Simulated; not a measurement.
# MgN2Be2, PBE: a self-consistent calculation at fixed positions

Program: an electronic-structure code (development build), plane waves with its own PAW datasets. The cell matches entry 1535035 of the Crystallography Open Database, at 1.025 times its volume per atom.

## Input

Lengths are in Å, energies in eV and positions fractional. Keys for the starting density, mixing and convergence are left out.

```yaml
crystal:
  lattice:
    - [1.489771, 2.580355, 0.0]
    - [-1.489771, 2.580355, 0.0]
    - [0.0, 0.0, 5.129737]
  atoms:
    - { symbol: Mg, position: [0.0, 0.0, 0.0] }
    - { symbol: "N", position: [0.33333, 0.33334, 0.2759] }
    - { symbol: "N", position: [0.66667, 0.66666, 0.7241] }
    - { symbol: Be, position: [0.33333, 0.33334, 0.622] }
    - { symbol: Be, position: [0.66667, 0.66666, 0.378] }
kpoints:
  mp_grid: { grid: [7, 7, 4], shift: [0.0, 0.0, 0.5] }
magnetization:
  spin_polarized: false
scf:
  occupations: { method: fermi_dirac }
  lower_state_search: "off"
hamiltonian:
  pseudopotentials: { kind: paw }
  xc: pbe
basis:
  ecutwfc: 420
```

## Result

- Free energy: -2882.4616 eV per cell, -576.4923 eV per atom (its zero depends on the PAW datasets)
- Energy extrapolated to zero smearing: -2882.4616 eV per cell
- Valence electrons: 24
- k-points at the start of the run: 24
- Spin: not polarised

Electrons near each atom are the smooth valence density's integral over a sphere (radii in Å: Mg 1.40, N 1.02, Be 1.31). The spheres may overlap, only waves up to 11 Å⁻¹ are summed, and the values aren't ionic charges.

| Atom | Electrons |
|---|---|
| Mg 1 | 9.56 |
| N 2 | 5.10 |
| N 3 | 5.10 |
| Be 4 | 3.46 |
| Be 5 | 3.46 |

Long-wave Fourier components of the smooth valence density, as the integral over the cell of the density times exp(-iG·r), in electrons:

| h k l | d, Å | Re | Im |
|---|---|---|---|
| 0 0 1 | 5.130 | 5.27 | 0.00 |
| 0 1 0 | 2.580 | 3.19 | 0.00 |
| 1 1 0 | 2.580 | 3.19 | 0.00 |
| 1 0 0 | 2.580 | 3.19 | 0.00 |
| 0 0 2 | 2.565 | 0.83 | 0.00 |
| 1 1 1 | 2.305 | 11.1 | 0.00 |
| 1 1 -1 | 2.305 | 2.61 | 0.00 |
| 0 1 1 | 2.305 | 2.61 | 0.00 |
| 0 1 -1 | 2.305 | 11.1 | 0.00 |
| 1 0 1 | 2.305 | 2.61 | 0.00 |
| 1 0 -1 | 2.305 | 11.1 | 0.00 |
| 0 1 2 | 1.819 | 7.91 | 0.00 |
| 0 1 -2 | 1.819 | 6.13 | 0.00 |
| 1 1 2 | 1.819 | 6.13 | 0.00 |

This state isn't known to be the ground state.
